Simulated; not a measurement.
# Ni2Ir2As2Pr2S2, PBE: a self-consistent calculation at fixed positions

Program: an electronic-structure code (development build), plane waves with its own PAW datasets. The cell is a stack of two films. It was generated, and needn't be a real material.

## Input

Lengths are in Å, energies in eV and positions fractional. Keys for the starting density, mixing and convergence are left out.

```yaml
crystal:
  lattice:
    - [3.72581, -0.066035, 0.031877]
    - [-0.103093, 5.981492, -0.041858]
    - [0.068542, -0.05765, 8.500032]
  atoms:
    - { symbol: Ni, position: [0.545929, 0.788826, 0.098041] }
    - { symbol: Ni, position: [0.036943, 0.806526, 0.315604] }
    - { symbol: Ir, position: [0.995295, 0.524256, 0.101133] }
    - { symbol: Ir, position: [0.517243, 0.048869, 0.317752] }
    - { symbol: As, position: [0.056131, 0.145057, 0.121355] }
    - { symbol: As, position: [0.535453, 0.437965, 0.30604] }
    - { symbol: Pr, position: [0.179553, 0.698756, 0.588879] }
    - { symbol: Pr, position: [0.70756, 0.2324, 0.843824] }
    - { symbol: S, position: [0.204346, 0.206726, 0.586104] }
    - { symbol: S, position: [0.673675, 0.72537, 0.83264] }
kpoints:
  mp_grid: { grid: [5, 3, 2], shift: [0.5, 0.5, 0.5] }
magnetization:
  spin_polarized: false
scf:
  occupations: { method: fermi_dirac }
  lower_state_search: "off"
hamiltonian:
  pseudopotentials: { kind: paw }
  xc: pbe
basis:
  ecutwfc: 420
```

## Result

- Free energy: -60938.8379 eV per cell, -6093.8838 eV per atom (its zero depends on the PAW datasets)
- Energy extrapolated to zero smearing: -60938.3542 eV per cell
- Valence electrons: 138
- k-points at the start of the run: 15
- Spin: not polarised

Electrons near each atom are the smooth valence density's integral over a sphere (radii in Å: Ni 1.38, Ir 1.40, As 1.40, Pr 1.40, S 1.32). The spheres may overlap, only waves up to 11 Å⁻¹ are summed, and the values aren't ionic charges.

| Atom | Electrons |
|---|---|
| Ni 1 | 17.98 |
| Ni 2 | 18.19 |
| Ir 3 | 16.24 |
| Ir 4 | 16.28 |
| As 5 | 14.47 |
| As 6 | 14.27 |
| Pr 7 | 10.52 |
| Pr 8 | 10.46 |
| S 9 | 5.31 |
| S 10 | 5.40 |

Long-wave Fourier components of the smooth valence density, as its integral over the cell times exp(-iG·r), in electrons:

| h k l | d, Å | Re | Im |
|---|---|---|---|
| 0 0 1 | 8.499 | 13.4 | -49.5 |
| 0 1 0 | 5.978 | 3.59 | 13.6 |
| 0 1 -1 | 4.921 | -14.4 | 4.22 |
| 0 1 1 | 4.859 | 6.02 | -8.25 |
| 0 0 2 | 4.249 | -18.3 | -9.93 |
| 1 0 0 | 3.724 | 0.54 | 1.20 |
| 0 1 -2 | 3.486 | -13.0 | -4.23 |
| 0 1 2 | 3.442 | 2.52 | 10.3 |
| 1 0 1 | 3.431 | 0.15 | 14.4 |
| 1 0 -1 | 3.390 | 5.50 | 12.7 |
| 1 -1 0 | 3.211 | -7.54 | -5.01 |
| 1 1 0 | 3.112 | -0.56 | -0.02 |
| 1 -1 1 | 3.025 | -8.94 | 17.6 |
| 0 2 0 | 2.989 | -14.8 | -2.74 |

This state isn't known to be the ground state.
